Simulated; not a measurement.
# N2O2C2H8, PBE: a self-consistent calculation at fixed positions

Program: an electronic-structure code (development build), plane waves with its own PAW datasets. The system is an isolated atom, molecule or cluster in a periodic box.

## Input

Lengths are in Å, energies in eV and positions fractional. Keys for the starting density, mixing and convergence are left out.

```yaml
crystal:
  lattice:
    - [11.542913, 0.0, 0.0]
    - [0.0, 11.606931, 0.0]
    - [0.0, 0.0, 10.709899]
  atoms:
    - { symbol: "N", position: [0.356011747, 0.364548326, 0.577854723] }
    - { symbol: O, position: [0.463950386, 0.31881101, 0.572274813] }
    - { symbol: O, position: [0.506697802, 0.356156909, 0.465095852] }
    - { symbol: "N", position: [0.611438988, 0.405016795, 0.476845237] }
    - { symbol: C, position: [0.603710357, 0.521205976, 0.531607202] }
    - { symbol: C, position: [0.566478906, 0.600985822, 0.430506741] }
    - { symbol: H, position: [0.320579173, 0.324422772, 0.654486223] }
    - { symbol: H, position: [0.370314594, 0.44274596, 0.610103515] }
    - { symbol: H, position: [0.658868467, 0.346063866, 0.545127803] }
    - { symbol: H, position: [0.679420827, 0.541592039, 0.569847514] }
    - { symbol: H, position: [0.539485356, 0.510956134, 0.615066219] }
    - { symbol: H, position: [0.470977013, 0.588382341, 0.417524816] }
    - { symbol: H, position: [0.590148503, 0.68118899, 0.459349694] }
    - { symbol: H, position: [0.607542133, 0.577955634, 0.345513777] }
kpoints:
  mp_grid: { grid: [1, 1, 1], shift: [0.0, 0.0, 0.0] }
magnetization:
  spin_polarized: false
scf:
  occupations: { method: gaussian, width: 0.0545 }
  lower_state_search: "off"
hamiltonian:
  pseudopotentials: { kind: paw }
  xc: pbe
basis:
  ecutwfc: 420
```

## Result

- Free energy: -2525.4640 eV per cell, -180.3903 eV per atom (its zero depends on the PAW datasets)
- Energy extrapolated to zero smearing: -2525.4640 eV per cell
- Valence electrons: 38
- k-points at the start of the run: 1
- Spin: not polarised

Electrons near each atom are the smooth valence density's integral over a sphere (radii in Å: N 1.02, O 0.95, C 1.06, H 0.66). The spheres may overlap, only waves up to 11 Å⁻¹ are summed, and the values aren't ionic charges.

| Atom | Electrons |
|---|---|
| N 1 | 5.65 |
| O 2 | 6.13 |
| O 3 | 6.14 |
| N 4 | 5.55 |
| C 5 | 4.81 |
| C 6 | 4.78 |
| H 7 | 0.95 |
| H 8 | 1.05 |
| H 9 | 0.78 |
| H 10 | 1.02 |
| H 11 | 0.81 |
| H 12 | 0.84 |
| H 13 | 0.97 |
| H 14 | 0.91 |

Long-wave Fourier components of the smooth valence density, as its integral over the cell times exp(-iG·r), in electrons:

| h k l | d, Å | Re | Im |
|---|---|---|---|
| 0 1 0 | 11.607 | -26.0 | -13.5 |
| 1 0 0 | 11.543 | -30.4 | 3.41 |
| 0 0 1 | 10.710 | -33.4 | 2.90 |
| 1 1 0 | 8.185 | 16.1 | 6.54 |
| 1 -1 0 | 8.185 | 25.0 | -14.9 |
| 0 1 1 | 7.871 | 27.9 | 10.8 |
| 0 1 -1 | 7.871 | 17.9 | 13.4 |
| 1 0 1 | 7.851 | 30.7 | -5.07 |
| 1 0 -1 | 7.851 | 23.0 | -2.16 |
| 1 1 1 | 6.503 | -20.7 | -7.36 |
| 1 1 -1 | 6.503 | -8.69 | -4.03 |
| 1 -1 1 | 6.503 | -20.1 | 16.3 |
| 1 -1 -1 | 6.503 | -23.0 | 11.4 |
| 0 2 0 | 5.803 | 2.27 | 13.2 |

This state isn't known to be the ground state.
